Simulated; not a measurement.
# Pt2Si2Nd, PBE: a self-consistent calculation at fixed positions

Program: an electronic-structure code (development build), plane waves with its own PAW datasets. The cell is strained, with displaced atoms. It was generated, and needn't be a real material.

## Input

Lengths are in Å, energies in eV and positions fractional. Keys for the starting density, mixing and convergence are left out.

```yaml
crystal:
  lattice:
    - [0.033387, 3.990293, 0.073773]
    - [4.175104, 0.033387, -0.036075]
    - [2.145922, 1.926611, -4.72119]
  atoms:
    - { symbol: Pt, position: [0.760157, 0.222302, 0.486125] }
    - { symbol: Pt, position: [0.215244, 0.780198, 0.496312] }
    - { symbol: Si, position: [0.415869, 0.374831, 0.252071] }
    - { symbol: Si, position: [0.659995, 0.598304, 0.749714] }
    - { symbol: Nd, position: [0.990351, 0.006717, 0.017099] }
kpoints:
  mp_grid: { grid: [5, 5, 4], shift: [0.0, 0.0, 0.0] }
magnetization:
  spin_polarized: true
scf:
  occupations: { method: fermi_dirac, width: 0.0155 }
hamiltonian:
  pseudopotentials: { kind: paw }
  xc: pbe
basis:
  ecutwfc: 420
```

## Result

- Free energy: -33651.3657 eV per cell, -6730.2731 eV per atom (its zero depends on the PAW datasets)
- Energy extrapolated to zero smearing: -33651.3644 eV per cell
- Valence electrons: 58
- k-points at the start of the run: 51
- Spin: collinear
- Total spin moment of the cell: about 3.2 μB

Electrons near each atom are the smooth valence density's integral over a sphere (radii in Å: Pt 1.40, Si 1.40, Nd 1.40). The spheres may overlap, only waves up to 11 Å⁻¹ are summed, and the values aren't ionic charges. The spin moments are the program's own, from other spheres that don't overlap.

| Atom | Electrons | Spin moment, μB |
|---|---|---|
| Pt 1 | 17.61 | 0.00 |
| Pt 2 | 17.61 | 0.00 |
| Si 3 | 4.48 | -0.01 |
| Si 4 | 4.31 | -0.01 |
| Nd 5 | 11.72 | 3.09 |

Long-wave Fourier components of the smooth valence density, as its integral over the cell times exp(-iG·r), in electrons:

| h k l | d, Å | Re | Im |
|---|---|---|---|
| 0 0 1 | 4.737 | -19.0 | -2.69 |
| 0 1 1 | 3.845 | 0.51 | -1.75 |
| 0 1 0 | 3.795 | 10.4 | -0.65 |
| 1 0 0 | 3.725 | 9.44 | 1.42 |
| 1 0 1 | 3.628 | 3.12 | -0.16 |
| 1 1 1 | 2.908 | -12.7 | -3.58 |
| 1 -1 0 | 2.860 | -11.8 | -1.75 |
| 0 1 2 | 2.540 | 10.3 | -0.78 |
| 1 0 -1 | 2.521 | 2.65 | 0.57 |
| 0 1 -1 | 2.497 | 3.09 | 0.56 |
| 1 1 0 | 2.494 | 22.8 | 1.37 |
| 1 -1 -1 | 2.491 | 21.4 | 1.63 |
| 1 1 2 | 2.463 | 21.7 | 2.24 |
| 1 0 2 | 2.433 | 6.62 | -0.69 |

This state isn't known to be the ground state. An open f shell has many self-consistent states, and a run often ends in a higher one.
